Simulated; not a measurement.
# Ag2AsKO4, a composed functional: a self-consistent calculation at fixed positions

Program: an electronic-structure code (development build), plane waves with its own PAW datasets. The cell is a slab in vacuum. It was generated, and needn't be a real material.

## Input

Lengths are in Å, energies in eV and positions fractional. Keys for the starting density, mixing and convergence are left out.

```yaml
crystal:
  lattice:
    - [5.490494, 0.0, 0.0]
    - [-2.629182, 4.885774, 0.0]
    - [0.0, 0.0, 20.48821499]
  atoms:
    - { symbol: Ag, position: [0.149764, 0.911232, 0.58512735] }
    - { symbol: Ag, position: [0.437486, 0.60693, 0.4761092] }
    - { symbol: As, position: [0.071399, 0.945295, 0.42089849] }
    - { symbol: K, position: [0.797225, 0.256454, 0.5355973] }
    - { symbol: O, position: [0.701014, 0.714717, 0.57479869] }
    - { symbol: O, position: [0.248279, 0.148688, 0.4880606] }
    - { symbol: O, position: [0.036981, 0.624514, 0.43000193] }
    - { symbol: O, position: [0.753232, 0.926996, 0.41487265] }
kpoints:
  mp_grid: { grid: [4, 4, 1], shift: [0.5, 0.0, 0.0] }
magnetization:
  spin_polarized: false
scf:
  occupations: { method: fermi_dirac }
  lower_state_search: "off"
hamiltonian:
  pseudopotentials: { kind: paw }
  xc: { exchange: r2scan, correlation: pbesol }
efield:
  axis: 3
  dipole_correction: true
basis:
  ecutwfc: 500
```

## Result

- Free energy: -23913.5368 eV per cell, -2989.1921 eV per atom (its zero depends on the PAW datasets)
- Energy extrapolated to zero smearing: -23913.4968 eV per cell
- Valence electrons: 86
- k-points at the start of the run: 8
- Spin: not polarised

Electrons near each atom are the smooth valence density's integral over a sphere (radii in Å: Ag 1.40, As 1.40, K 1.40, O 0.95). The spheres may overlap, only waves up to 11 Å⁻¹ are summed, and the values aren't ionic charges.

| Atom | Electrons |
|---|---|
| Ag 1 | 17.88 |
| Ag 2 | 17.88 |
| As 3 | 15.63 |
| K 4 | 7.84 |
| O 5 | 5.44 |
| O 6 | 5.72 |
| O 7 | 5.69 |
| O 8 | 5.70 |

Long-wave Fourier components of the smooth valence density, as its integral over the cell times exp(-iG·r), in electrons:

| h k l | d, Å | Re | Im |
|---|---|---|---|
| 0 0 1 | 20.488 | -78.2 | -1.72 |
| 0 0 2 | 10.244 | 57.4 | 3.61 |
| 0 0 3 | 6.829 | -29.9 | -5.68 |
| 0 0 4 | 5.122 | 3.52 | 7.73 |
| 0 1 0 | 4.886 | 15.4 | 23.1 |
| 1 0 0 | 4.835 | 11.5 | -13.5 |
| 0 1 1 | 4.753 | -11.3 | -18.5 |
| 0 1 -1 | 4.753 | -12.6 | -21.5 |
| 1 -1 0 | 4.738 | 18.6 | -9.57 |
| 1 0 1 | 4.706 | -7.49 | 11.4 |
| 1 0 -1 | 4.706 | -9.66 | 13.3 |
| 1 -1 1 | 4.616 | -10.5 | 3.89 |
| 1 -1 -1 | 4.616 | -23.2 | 9.99 |
| 0 1 2 | 4.410 | 1.15 | 8.93 |

This state isn't known to be the ground state.
